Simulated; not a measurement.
# PtAl2, PBE: a self-consistent calculation at fixed positions

Program: an electronic-structure code (development build), plane waves with its own PAW datasets. The cell matches entry 9009032 of the Crystallography Open Database, at 1.033 times its volume per atom.

## Input

Lengths are in Å, energies in eV and positions fractional. Keys for the starting density, mixing and convergence are left out.

```yaml
crystal:
  lattice:
    - [0.0, 2.9873, 2.9873]
    - [2.9873, 0.0, 2.9873]
    - [2.9873, 2.9873, 0.0]
  atoms:
    - { symbol: Pt, position: [0.0, 0.0, 0.0] }
    - { symbol: Al, position: [0.25, 0.25, 0.25] }
    - { symbol: Al, position: [0.75, 0.75, 0.75] }
kpoints:
  mp_grid: { grid: [5, 5, 5], shift: [0.0, 0.0, 0.0] }
magnetization:
  spin_polarized: false
scf:
  occupations: { method: fermi_dirac }
  lower_state_search: "off"
hamiltonian:
  pseudopotentials: { kind: paw }
  xc: pbe
basis:
  ecutwfc: 420
```

## Result

- Free energy: -13600.6398 eV per cell, -4533.5466 eV per atom (its zero depends on the PAW datasets)
- Energy extrapolated to zero smearing: -13600.6088 eV per cell
- Valence electrons: 24
- k-points at the start of the run: 10
- Spin: not polarised

Electrons near each atom are the smooth valence density's integral over a sphere (radii in Å: Pt 1.40, Al 1.40). The spheres may overlap, only waves up to 11 Å⁻¹ are summed, and the values aren't ionic charges.

| Atom | Electrons |
|---|---|
| Pt 1 | 17.27 |
| Al 2 | 2.22 |
| Al 3 | 2.22 |

Long-wave Fourier components of the smooth valence density, as its integral over the cell times exp(-iG·r), in electrons:

| h k l | d, Å | Re | Im |
|---|---|---|---|
| 0 1 0 | 3.449 | 12.2 | 0.00 |
| 1 0 0 | 3.449 | 12.2 | 0.00 |
| 1 1 1 | 3.449 | 12.2 | 0.00 |
| 0 0 1 | 3.449 | 12.2 | 0.00 |
| 0 1 1 | 2.987 | 9.89 | 0.00 |
| 1 0 1 | 2.987 | 9.89 | 0.00 |
| 1 1 0 | 2.987 | 9.89 | 0.00 |
| 1 1 2 | 2.112 | 6.73 | 0.00 |
| 1 2 1 | 2.112 | 6.73 | 0.00 |
| 1 -1 0 | 2.112 | 6.73 | 0.00 |
| 2 1 1 | 2.112 | 6.73 | 0.00 |
| 0 1 -1 | 2.112 | 6.73 | 0.00 |
| 1 0 -1 | 2.112 | 6.73 | 0.00 |
| 2 2 1 | 1.801 | 5.09 | 0.00 |

This state isn't known to be the ground state.
